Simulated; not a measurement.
# Li3GdBi2, r2SCAN +U: a self-consistent calculation at fixed positions

Program: an electronic-structure code (development build), plane waves with its own PAW datasets. The cell is strained, with displaced atoms. It was generated, and needn't be a real material.

## Input

Lengths are in Å, energies in eV and positions fractional. Keys for the starting density, mixing and convergence are left out.

```yaml
crystal:
  lattice:
    - [4.608996, 0.003429, 0.001733]
    - [-2.301528, 3.990733, -0.005372]
    - [0.002749, -0.008255, 7.336486]
  atoms:
    - { symbol: Li, position: [0.290815, 0.582613, 0.642617] }
    - { symbol: Li, position: [0.629103, 0.35356, 0.326229] }
    - { symbol: Li, position: [0.979029, 0.016509, 0.523829] }
    - { symbol: Gd, position: [0.98088, 0.016096, 0.94716] }
    - { symbol: Bi, position: [0.379636, 0.707239, 0.270546] }
    - { symbol: Bi, position: [0.665312, 0.371824, 0.801938] }
kpoints:
  mp_grid: { grid: [5, 5, 3], shift: [0.5, 0.5, 0.0] }
magnetization:
  spin_polarized: false
scf:
  occupations: { method: fermi_dirac, width: 0.0155 }
hamiltonian:
  pseudopotentials: { kind: paw }
  xc: r2scan
  hubbard: { projectors: atomic, sites: [{ species: Gd, l: f, u_eff: 4.91 }] }
basis:
  ecutwfc: 500
```

## Result

- Free energy: -34777.8937 eV per cell, -5796.3156 eV per atom (its zero depends on the PAW datasets)
- Energy extrapolated to zero smearing: -34777.8923 eV per cell
- Valence electrons: 57
- k-points at the start of the run: 38
- Spin: not polarised

Electrons near each atom are the smooth valence density's integral over a sphere (radii in Å: Li 1.40, Gd 1.40, Bi 1.40). The spheres may overlap, only waves up to 11 Å⁻¹ are summed, and the values aren't ionic charges.

| Atom | Electrons |
|---|---|
| Li 1 | 2.83 |
| Li 2 | 2.84 |
| Li 3 | 2.52 |
| Gd 4 | 16.04 |
| Bi 5 | 13.01 |
| Bi 6 | 13.20 |

Eigenvalues of the Hubbard occupation matrices (for one spin):

- Gd 4 4f: 0.00 0.00 0.00 0.96 0.97 0.98 0.99

Long-wave Fourier components of the smooth valence density, as its integral over the cell times exp(-iG·r), in electrons:

| h k l | d, Å | Re | Im |
|---|---|---|---|
| 0 0 1 | 7.337 | 12.3 | 4.76 |
| 1 0 0 | 3.994 | 0.18 | 3.10 |
| 0 1 0 | 3.992 | 1.91 | 0.34 |
| 1 -1 0 | 3.989 | 6.17 | 2.47 |
| 0 0 2 | 3.668 | -7.08 | 15.0 |
| 0 1 -1 | 3.510 | -4.23 | -4.35 |
| 1 0 -1 | 3.509 | 21.2 | -2.19 |
| 1 0 1 | 3.507 | -1.99 | 12.2 |
| 1 -1 1 | 3.507 | 21.7 | 3.68 |
| 0 1 1 | 3.503 | 22.6 | -3.92 |
| 1 -1 -1 | 3.502 | -3.03 | -8.08 |
| 0 1 -2 | 2.704 | 11.9 | -5.45 |
| 1 -1 2 | 2.703 | 18.3 | 5.70 |
| 1 0 -2 | 2.702 | 23.4 | -0.87 |

This state isn't known to be the ground state.
